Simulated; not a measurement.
# Sb4Al2CdS9, PBE: a self-consistent calculation at fixed positions

Program: an electronic-structure code (development build), plane waves with its own PAW datasets. The cell is a known structure type with other elements put in, then strained and with its atoms displaced. It was generated, and needn't be a real material.

## Input

Lengths are in Å, energies in eV and positions fractional. Keys for the starting density, mixing and convergence are left out.

```yaml
crystal:
  lattice:
    - [0.001162, 3.945681, 0.028415]
    - [6.382052, -1.970934, -0.046569]
    - [2.593382, -0.104992, -14.859982]
  atoms:
    - { symbol: Sb, position: [0.744744, 0.513426, 0.859577] }
    - { symbol: Sb, position: [0.224752, 0.48708, 0.107729] }
    - { symbol: Sb, position: [0.366708, 0.676641, 0.548796] }
    - { symbol: Sb, position: [0.58917, 0.269713, 0.431742] }
    - { symbol: Al, position: [0.014113, 0.061815, 0.692696] }
    - { symbol: Al, position: [0.93355, 0.897481, 0.323418] }
    - { symbol: Cd, position: [0.941873, 0.995296, 0.01897] }
    - { symbol: S, position: [0.639015, 0.268972, 0.05591] }
    - { symbol: S, position: [0.389697, 0.74069, 0.97188] }
    - { symbol: S, position: [0.148049, 0.20971, 0.838241] }
    - { symbol: S, position: [0.865148, 0.791217, 0.149567] }
    - { symbol: S, position: [0.956633, 0.984955, 0.49386] }
    - { symbol: S, position: [0.718909, 0.417596, 0.613619] }
    - { symbol: S, position: [0.269026, 0.5835, 0.378546] }
    - { symbol: S, position: [0.436985, 0.832081, 0.723763] }
    - { symbol: S, position: [0.585479, 0.156338, 0.281115] }
kpoints:
  mp_grid: { grid: [5, 3, 2], shift: [0.5, 0.0, 0.0] }
magnetization:
  spin_polarized: false
scf:
  occupations: { method: fermi_dirac }
  lower_state_search: "off"
hamiltonian:
  pseudopotentials: { kind: paw }
  xc: pbe
basis:
  ecutwfc: 420
```

## Result

- Free energy: -43389.1923 eV per cell, -2711.8245 eV per atom (its zero depends on the PAW datasets)
- Energy extrapolated to zero smearing: -43389.1185 eV per cell
- Valence electrons: 140
- k-points at the start of the run: 16
- Spin: not polarised

Electrons near each atom are the smooth valence density's integral over a sphere (radii in Å: Sb 1.40, Al 1.40, Cd 1.40, S 1.32). The spheres may overlap, only waves up to 11 Å⁻¹ are summed, and the values aren't ionic charges.

| Atom | Electrons |
|---|---|
| Sb 1 | 12.71 |
| Sb 2 | 13.00 |
| Sb 3 | 12.92 |
| Sb 4 | 12.94 |
| Al 5 | 1.83 |
| Al 6 | 1.70 |
| Cd 7 | 18.96 |
| S 8 | 5.33 |
| S 9 | 5.36 |
| S 10 | 5.19 |
| S 11 | 5.42 |
| S 12 | 5.30 |
| S 13 | 5.21 |
| S 14 | 5.21 |
| S 15 | 5.25 |
| S 16 | 5.27 |

Long-wave Fourier components of the smooth valence density, as its integral over the cell times exp(-iG·r), in electrons:

| h k l | d, Å | Re | Im |
|---|---|---|---|
| 0 0 1 | 14.845 | 11.9 | -2.90 |
| 0 0 2 | 7.423 | 36.3 | -2.81 |
| 0 1 0 | 6.282 | -8.41 | 0.52 |
| 0 1 1 | 6.192 | -1.60 | -3.83 |
| 0 1 -1 | 5.450 | 14.1 | 5.78 |
| 0 1 2 | 5.278 | 21.1 | 1.03 |
| 0 0 3 | 4.949 | -4.68 | -16.2 |
| 0 1 -2 | 4.425 | -6.27 | 3.53 |
| 0 1 3 | 4.272 | 11.9 | -5.84 |
| 1 0 0 | 3.768 | -3.08 | 5.32 |
| 1 -1 0 | 3.761 | 5.10 | 6.55 |
| 0 0 4 | 3.711 | -3.28 | -16.8 |
| 1 -1 -1 | 3.705 | 15.2 | 3.93 |
| 1 0 1 | 3.687 | 20.7 | 3.73 |

This state isn't known to be the ground state.
